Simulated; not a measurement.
# Be2Si2La, PBE: a self-consistent calculation at fixed positions

Program: an electronic-structure code (development build), plane waves with its own PAW datasets. The cell is a known structure type with other elements put in, then strained and with its atoms displaced. It was generated, and needn't be a real material.

## Input

Lengths are in Å, energies in eV and positions fractional. Keys for the starting density, mixing and convergence are left out.

```yaml
crystal:
  lattice:
    - [-0.025527, 3.922821, -0.0631]
    - [3.866826, -0.025527, -0.005689]
    - [1.928048, 2.03071, -5.2933]
  atoms:
    - { symbol: Be, position: [0.737549, 0.252285, 0.523211] }
    - { symbol: Be, position: [0.239733, 0.768577, 0.492766] }
    - { symbol: Si, position: [0.387263, 0.420996, 0.225294] }
    - { symbol: Si, position: [0.594926, 0.56694, 0.761212] }
    - { symbol: La, position: [0.951022, 0.980791, 0.01889] }
kpoints:
  mp_grid: { grid: [5, 5, 4], shift: [0.5, 0.0, 0.5] }
magnetization:
  spin_polarized: false
scf:
  occupations: { method: fermi_dirac, width: 0.0134 }
  lower_state_search: "off"
hamiltonian:
  pseudopotentials: { kind: paw }
  xc: pbe
basis:
  ecutwfc: 420
```

## Result

- Free energy: -7708.2045 eV per cell, -1541.6409 eV per atom (its zero depends on the PAW datasets)
- Energy extrapolated to zero smearing: -7708.2039 eV per cell
- Valence electrons: 23
- k-points at the start of the run: 50
- Spin: not polarised

Electrons near each atom are the smooth valence density's integral over a sphere (radii in Å: Be 1.31, Si 1.40, La 1.40). The spheres may overlap, only waves up to 11 Å⁻¹ are summed, and the values aren't ionic charges.

| Atom | Electrons |
|---|---|
| Be 1 | 1.93 |
| Be 2 | 1.86 |
| Si 3 | 3.57 |
| Si 4 | 3.57 |
| La 5 | 8.42 |

Long-wave Fourier components of the smooth valence density, as its integral over the cell times exp(-iG·r), in electrons:

| h k l | d, Å | Re | Im |
|---|---|---|---|
| 0 0 1 | 5.257 | 5.54 | -0.76 |
| 1 0 1 | 3.713 | 2.81 | 0.80 |
| 1 0 0 | 3.636 | 2.37 | 1.51 |
| 0 1 1 | 3.633 | 3.64 | -0.14 |
| 0 1 0 | 3.625 | 2.33 | 0.52 |
| 1 -1 0 | 2.772 | 4.10 | 0.51 |
| 1 1 1 | 2.735 | 3.75 | 1.28 |
| 1 0 2 | 2.655 | 4.29 | 0.37 |
| 0 0 2 | 2.628 | 2.25 | -0.96 |
| 0 1 2 | 2.601 | 3.93 | -0.17 |
| 0 1 -1 | 2.593 | 3.21 | 0.72 |
| 1 0 -1 | 2.573 | 3.40 | 1.23 |
| 1 -1 1 | 2.472 | 3.55 | 0.25 |
| 1 1 2 | 2.451 | 2.83 | 0.36 |

This state isn't known to be the ground state.
